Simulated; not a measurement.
# Dy2Au2, PBE: a self-consistent calculation at fixed positions

Program: an electronic-structure code (development build), plane waves with its own PAW datasets. The cell matches entry 1510119 of the Crystallography Open Database, at 0.988 times its volume per atom.

## Input

Lengths are in Å, energies in eV and positions fractional. Keys for the starting density, mixing and convergence are left out.

```yaml
crystal:
  lattice:
    - [3.54010423, 0.0, 0.0]
    - [0.0, 3.54010423, 0.0]
    - [0.0, 0.0, 7.08020845]
  atoms:
    - { symbol: Dy, position: [0.5, 0.5, 0.25], spin: 5.0 }
    - { symbol: Dy, position: [0.5, 0.5, 0.75], spin: 5.0 }
    - { symbol: Au, position: [0.0, 0.0, 0.0] }
    - { symbol: Au, position: [0.0, 0.0, 0.5] }
kpoints:
  mp_grid: { grid: [5, 5, 3], shift: [0.0, 0.0, 0.0] }
magnetization:
  spin_polarized: true
scf:
  occupations: { method: fermi_dirac }
hamiltonian:
  pseudopotentials: { kind: paw }
  xc: pbe
basis:
  ecutwfc: 420
```

## Result

- Free energy: -47512.8333 eV per cell, -11878.2083 eV per atom (its zero depends on the PAW datasets)
- Energy extrapolated to zero smearing: -47512.6571 eV per cell
- Valence electrons: 78
- k-points at the start of the run: 38 (the crystal's symmetry wasn't imposed)
- Spin: collinear
- Total spin moment of the cell: about 9.4 μB

Electrons near each atom are the smooth valence density's integral over a sphere (radii in Å: Dy 1.40, Au 1.40). The spheres may overlap, only waves up to 11 Å⁻¹ are summed, and the values aren't ionic charges. The spin moments are the program's own, from other spheres that don't overlap.

| Atom | Electrons | Spin moment, μB |
|---|---|---|
| Dy 1 | 17.87 | 4.63 |
| Dy 2 | 17.87 | 4.63 |
| Au 3 | 17.95 | 0.01 |
| Au 4 | 17.95 | 0.01 |

Long-wave Fourier components of the smooth valence density, as its integral over the cell times exp(-iG·r), in electrons:

| h k l | d, Å | Re | Im |
|---|---|---|---|
| 0 1 0 | 3.540 | -1.31 | 0.00 |
| 1 0 0 | 3.540 | -1.31 | 0.00 |
| 0 0 2 | 3.540 | -1.28 | 0.00 |
| 1 1 0 | 2.503 | 41.1 | 0.00 |
| 1 -1 0 | 2.503 | 41.1 | 0.00 |
| 0 1 2 | 2.503 | 41.2 | 0.00 |
| 0 1 -2 | 2.503 | 41.2 | 0.00 |
| 1 0 2 | 2.503 | 41.2 | 0.00 |
| 1 0 -2 | 2.503 | 41.2 | 0.00 |
| 1 1 2 | 2.044 | -3.40 | 0.00 |
| 1 1 -2 | 2.044 | -3.42 | 0.00 |
| 1 -1 2 | 2.044 | -3.40 | 0.00 |
| 1 -1 -2 | 2.044 | -3.42 | 0.00 |
| 0 2 0 | 1.770 | 25.7 | 0.00 |

This state isn't known to be the ground state. An open f shell has many self-consistent states, and a run often ends in a higher one.
